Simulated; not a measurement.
# ClMn, HSE06: a self-consistent calculation at fixed positions

Program: an electronic-structure code (development build), plane waves with its own PAW datasets. The cell is a known structure type with other elements put in, at an estimated volume. It was generated, and needn't be a real material.

## Input

Lengths are in Å, energies in eV and positions fractional. Keys for the starting density, mixing and convergence are left out.

```yaml
crystal:
  lattice:
    - [0.0, 2.66117893, 2.66117893]
    - [2.66117893, 0.0, 2.66117893]
    - [2.66117893, 2.66117893, 0.0]
  atoms:
    - { symbol: Cl, position: [0.5, 0.5, 0.5] }
    - { symbol: Mn, position: [0.0, 0.0, 0.0], spin: 4.5 }
kpoints:
  mp_grid: { grid: [4, 4, 4], shift: [0, 0, 0] }
magnetization:
  spin_polarized: true
scf:
  occupations: { method: fermi_dirac, width: 0.0691 }
hamiltonian:
  pseudopotentials: { kind: paw }
  xc: hse06
basis:
  ecutwfc: 420
```

## Result

The hybrid ran on the mesh above. Its free energy and density were then corrected to a 6×6×6 mesh, by adding the change that a PBE run showed between the two meshes.

- Free energy: -4978.5823 eV per cell, -2489.2912 eV per atom (its zero depends on the PAW datasets)
- Valence electrons: 22
- k-points at the start of the run: 8
- Spin: collinear
- Total spin moment of the cell: about 4.4 μB

Electrons near each atom are the smooth valence density's integral over a sphere (radii in Å: Cl 1.28, Mn 1.40). The spheres may overlap, only waves up to 11 Å⁻¹ are summed, and the values aren't ionic charges. The spin moments are the program's own, from other spheres that don't overlap.

| Atom | Electrons | Spin moment, μB |
|---|---|---|
| Cl 1 | 6.29 | 0.07 |
| Mn 2 | 13.85 | 4.24 |

Long-wave Fourier components of the smooth valence density, as its integral over the cell times exp(-iG·r), in electrons:

| h k l | d, Å | Re | Im |
|---|---|---|---|
| 1 1 1 | 3.073 | 6.91 | 0.00 |
| 0 0 1 | 3.073 | 6.91 | 0.00 |
| 0 1 0 | 3.073 | 6.91 | 0.00 |
| 1 0 0 | 3.073 | 6.91 | 0.00 |
| 0 1 1 | 2.661 | 12.5 | 0.00 |
| 1 0 1 | 2.661 | 12.5 | 0.00 |
| 1 1 0 | 2.661 | 12.5 | 0.00 |
| 1 1 2 | 1.882 | 8.30 | 0.00 |
| 1 2 1 | 1.882 | 8.30 | 0.00 |
| 1 -1 0 | 1.882 | 8.30 | 0.00 |
| 2 1 1 | 1.882 | 8.30 | 0.00 |
| 0 1 -1 | 1.882 | 8.30 | 0.00 |
| 1 0 -1 | 1.882 | 8.30 | 0.00 |
| 0 1 2 | 1.605 | 5.49 | 0.00 |

This state isn't known to be the ground state.
